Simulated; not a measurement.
# Ge3LaRh, r2SCAN: a self-consistent calculation at fixed positions

Program: an electronic-structure code (development build), plane waves with its own PAW datasets. The cell is a known structure type with other elements put in, at an estimated volume. It was generated, and needn't be a real material.

## Input

Lengths are in Å, energies in eV and positions fractional. Keys for the starting density, mixing and convergence are left out.

```yaml
crystal:
  lattice:
    - [0.0, 4.376068, 0.0]
    - [4.376068, 0.0, 0.0]
    - [2.188034, 2.188034, -4.96386]
  atoms:
    - { symbol: Ge, position: [0.7702, 0.7702, 0.4596] }
    - { symbol: La, position: [0.3361, 0.3361, 0.3278] }
    - { symbol: Ge, position: [0.6008, 0.1008, 0.7984] }
    - { symbol: Ge, position: [0.1008, 0.6008, 0.7984] }
    - { symbol: Rh, position: [0.0, 0.0, 0.0] }
kpoints:
  mp_grid: { grid: [5, 5, 4], shift: [0.5, 0.5, 0.5] }
magnetization:
  spin_polarized: false
scf:
  occupations: { method: fermi_dirac }
  lower_state_search: "off"
hamiltonian:
  pseudopotentials: { kind: paw }
  xc: r2scan
basis:
  ecutwfc: 500
```

## Result

- Free energy: -25592.5363 eV per cell, -5118.5073 eV per atom (its zero depends on the PAW datasets)
- Energy extrapolated to zero smearing: -25592.5122 eV per cell
- Valence electrons: 70
- k-points at the start of the run: 30
- Spin: not polarised

Electrons near each atom are the smooth valence density's integral over a sphere (radii in Å: Ge 1.40, La 1.40, Rh 1.40). The spheres may overlap, only waves up to 11 Å⁻¹ are summed, and the values aren't ionic charges.

| Atom | Electrons |
|---|---|
| Ge 1 | 13.17 |
| La 2 | 8.27 |
| Ge 3 | 13.13 |
| Ge 4 | 13.13 |
| Rh 5 | 16.72 |

Long-wave Fourier components of the smooth valence density, as its integral over the cell times exp(-iG·r), in electrons:

| h k l | d, Å | Re | Im |
|---|---|---|---|
| 0 0 1 | 4.964 | 6.38 | 13.4 |
| 0 1 0 | 4.004 | 11.4 | 5.96 |
| 0 1 1 | 4.004 | 11.4 | -5.96 |
| 1 0 0 | 4.004 | 11.4 | 5.96 |
| 1 0 1 | 4.004 | 11.4 | -5.96 |
| 1 1 1 | 3.094 | 5.31 | 0.00 |
| 1 -1 0 | 3.094 | 5.30 | 0.00 |
| 0 1 2 | 2.639 | 9.26 | 8.48 |
| 0 1 -1 | 2.639 | 9.26 | -8.48 |
| 1 0 2 | 2.639 | 9.26 | 8.48 |
| 1 0 -1 | 2.639 | 9.26 | -8.48 |
| 1 1 0 | 2.626 | -5.94 | 21.9 |
| 1 1 2 | 2.626 | -5.94 | -21.9 |
| 1 -1 1 | 2.626 | -5.94 | -21.9 |

This state isn't known to be the ground state.
